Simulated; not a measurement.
# Yb4Sb4, a composed functional +U: a self-consistent calculation at fixed positions

Program: an electronic-structure code (development build), plane waves with its own PAW datasets. The cell is strained, with displaced atoms. It was generated, and needn't be a real material.

## Input

Lengths are in Å, energies in eV and positions fractional. Keys for the starting density, mixing and convergence are left out.

```yaml
crystal:
  lattice:
    - [-3.065708, 5.751046, 2.960174]
    - [2.840323, -2.960555, 5.865026]
    - [3.005464, 2.90146, -0.112118]
  atoms:
    - { symbol: Yb, position: [0.991288, 0.002441, 0.008857] }
    - { symbol: Yb, position: [0.003699, 0.513336, 0.504395] }
    - { symbol: Yb, position: [0.510455, 0.768671, 0.780412] }
    - { symbol: Yb, position: [0.51326, 0.239743, 0.266451] }
    - { symbol: Sb, position: [0.247854, 0.383032, 0.886701] }
    - { symbol: Sb, position: [0.264173, 0.876099, 0.415238] }
    - { symbol: Sb, position: [0.74185, 0.125732, 0.632579] }
    - { symbol: Sb, position: [0.75316, 0.61945, 0.103093] }
kpoints:
  mp_grid: { grid: [3, 3, 5], shift: [0.5, 0.5, 0.0] }
magnetization:
  spin_polarized: false
scf:
  occupations: { method: gaussian, width: 0.1084 }
hamiltonian:
  pseudopotentials: { kind: paw }
  xc:
    exchange: { pbe: { weight: 1.0, kappa: 0.862, mu: 0.2679 } }
    correlation: pbesol
  hubbard:
    projectors: all-electron-ortho-atomic
    sites: [{ species: Yb, l: f, u_eff: 2.08 }]
basis:
  ecutwfc: 420
```

## Result

- Free energy: -81649.4392 eV per cell, -10206.1799 eV per atom (its zero depends on the PAW datasets)
- Energy extrapolated to zero smearing: -81649.4124 eV per cell
- Valence electrons: 156
- k-points at the start of the run: 23
- Spin: not polarised

Electrons near each atom are the smooth valence density's integral over a sphere (radii in Å: Yb 1.40, Sb 1.40). The spheres may overlap, only waves up to 11 Å⁻¹ are summed, and the values aren't ionic charges.

| Atom | Electrons |
|---|---|
| Yb 1 | 22.17 |
| Yb 2 | 22.22 |
| Yb 3 | 22.27 |
| Yb 4 | 22.25 |
| Sb 5 | 13.32 |
| Sb 6 | 13.41 |
| Sb 7 | 13.48 |
| Sb 8 | 13.41 |

Eigenvalues of the Hubbard occupation matrices (for one spin):

- Yb 1 4f: 0.96 0.97 0.97 0.98 0.99 0.99 1.00
- Yb 2 4f: 0.96 0.97 0.97 0.98 0.99 0.99 1.00
- Yb 3 4f: 0.96 0.97 0.97 0.98 0.99 0.99 1.00
- Yb 4 4f: 0.96 0.97 0.97 0.98 0.99 0.99 1.00

Long-wave Fourier components of the smooth valence density, as its integral over the cell times exp(-iG·r), in electrons:

| h k l | d, Å | Re | Im |
|---|---|---|---|
| 0 1 0 | 7.061 | 3.31 | 1.45 |
| 1 0 0 | 6.859 | -1.36 | 4.01 |
| 1 -1 0 | 5.375 | -6.45 | 0.73 |
| 1 1 0 | 4.563 | -3.95 | 3.05 |
| 0 0 1 | 4.058 | 1.84 | 2.35 |
| 1 0 1 | 3.926 | 0.34 | 3.75 |
| 1 -1 1 | 3.550 | 5.12 | 7.30 |
| 0 1 1 | 3.542 | -4.41 | 3.19 |
| 0 2 0 | 3.530 | 2.16 | -1.75 |
| 0 1 -1 | 3.494 | 31.3 | 1.94 |
| 2 0 0 | 3.429 | 30.8 | -3.28 |
| 1 -2 0 | 3.369 | 30.3 | 3.19 |
| 1 1 1 | 3.323 | 30.1 | -8.21 |
| 2 -1 0 | 3.303 | 6.66 | 1.46 |

This state isn't known to be the ground state.
